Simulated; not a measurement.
# AuIn2, r2SCAN: a self-consistent calculation at fixed positions

Program: an electronic-structure code (development build), plane waves with its own PAW datasets. The cell matches entry 9009001 of the Crystallography Open Database, at 1.031 times its volume per atom.

## Input

Lengths are in Å, energies in eV and positions fractional. Keys for the starting density, mixing and convergence are left out.

```yaml
crystal:
  lattice:
    - [0.0, 3.284654, 3.284654]
    - [3.284654, 0.0, 3.284654]
    - [3.284654, 3.284654, 0.0]
  atoms:
    - { symbol: Au, position: [0.0, 0.0, 0.0] }
    - { symbol: In, position: [0.25, 0.25, 0.25] }
    - { symbol: In, position: [0.75, 0.75, 0.75] }
kpoints:
  mp_grid: { grid: [5, 5, 5], shift: [0.0, 0.0, 0.0] }
magnetization:
  spin_polarized: false
scf:
  occupations: { method: fermi_dirac, width: 0.0134 }
  lower_state_search: "off"
hamiltonian:
  pseudopotentials: { kind: paw }
  xc: r2scan
basis:
  ecutwfc: 500
```

## Result

- Free energy: -24388.0648 eV per cell, -8129.3549 eV per atom (its zero depends on the PAW datasets)
- Energy extrapolated to zero smearing: -24388.0631 eV per cell
- Valence electrons: 45
- k-points at the start of the run: 10
- Spin: not polarised

Electrons near each atom are the smooth valence density's integral over a sphere (radii in Å: Au 1.40, In 1.40). The spheres may overlap, only waves up to 11 Å⁻¹ are summed, and the values aren't ionic charges.

| Atom | Electrons |
|---|---|
| Au 1 | 17.98 |
| In 2 | 11.44 |
| In 3 | 11.44 |

Long-wave Fourier components of the smooth valence density, as its integral over the cell times exp(-iG·r), in electrons:

| h k l | d, Å | Re | Im |
|---|---|---|---|
| 0 1 0 | 3.793 | 13.9 | 0.00 |
| 1 0 0 | 3.793 | 13.9 | 0.00 |
| 0 0 1 | 3.793 | 13.9 | 0.00 |
| 1 1 1 | 3.793 | 13.9 | 0.00 |
| 1 1 0 | 3.285 | -3.63 | 0.00 |
| 0 1 1 | 3.285 | -3.63 | 0.00 |
| 1 0 1 | 3.285 | -3.63 | 0.00 |
| 1 -1 0 | 2.323 | 20.3 | 0.00 |
| 0 1 -1 | 2.323 | 20.3 | 0.00 |
| 1 0 -1 | 2.323 | 20.3 | 0.00 |
| 1 2 1 | 2.323 | 20.3 | 0.00 |
| 2 1 1 | 2.323 | 20.3 | 0.00 |
| 1 1 2 | 2.323 | 20.3 | 0.00 |
| 0 2 1 | 1.981 | 6.84 | 0.00 |

This state isn't known to be the ground state.
